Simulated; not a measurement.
# Al, PBE: a self-consistent calculation at fixed positions

Program: an electronic-structure code (development build), plane waves with its own PAW datasets. The system is an isolated atom, molecule or cluster in a periodic box.

## Input

Lengths are in Å, energies in eV and positions fractional. Keys for the starting density, mixing and convergence are left out.

```yaml
crystal:
  lattice:
    - [7.486222, 0.0, 0.0]
    - [0.0, 7.895006, 0.0]
    - [0.0, 0.0, 5.405739]
  atoms:
    - { symbol: Al, position: [0.233403, 0.031503, 0.980562] }
kpoints:
  mp_grid: { grid: [1, 1, 1], shift: [0.0, 0.0, 0.0] }
magnetization:
  spin_polarized: false
scf:
  occupations: { method: fermi_dirac }
  lower_state_search: "off"
hamiltonian:
  pseudopotentials: { kind: paw }
  xc: pbe
basis:
  ecutwfc: 420
```

## Result

- Free energy: -534.1753 eV per cell, -534.1753 eV per atom (its zero depends on the PAW datasets)
- Energy extrapolated to zero smearing: -534.0627 eV per cell
- Valence electrons: 3
- k-points at the start of the run: 1
- Spin: not polarised

Electrons near each atom are the smooth valence density's integral over a sphere (radii in Å: Al 1.40). The spheres may overlap, only waves up to 11 Å⁻¹ are summed, and the values aren't ionic charges.

| Atom | Electrons |
|---|---|
| Al 1 | 1.51 |

Long-wave Fourier components of the smooth valence density, as its integral over the cell times exp(-iG·r), in electrons:

| h k l | d, Å | Re | Im |
|---|---|---|---|
| 0 1 0 | 7.895 | 2.16 | -0.43 |
| 1 0 0 | 7.486 | 0.23 | -2.15 |
| 1 1 0 | 5.432 | -0.15 | -1.61 |
| 1 -1 0 | 5.432 | 0.48 | -1.54 |
| 0 0 1 | 5.406 | 1.74 | 0.21 |
| 0 1 1 | 4.460 | 1.33 | -0.10 |
| 0 1 -1 | 4.460 | 1.26 | -0.42 |
| 1 0 1 | 4.383 | 0.29 | -1.27 |
| 1 0 -1 | 4.383 | -0.02 | -1.30 |
| 0 2 0 | 3.947 | 0.82 | -0.34 |
| 1 1 1 | 3.832 | 0.03 | -0.99 |
| 1 1 -1 | 3.832 | -0.21 | -0.96 |
| 1 -1 1 | 3.832 | 0.41 | -0.90 |
| 1 -1 -1 | 3.832 | 0.18 | -0.97 |

This state isn't known to be the ground state.
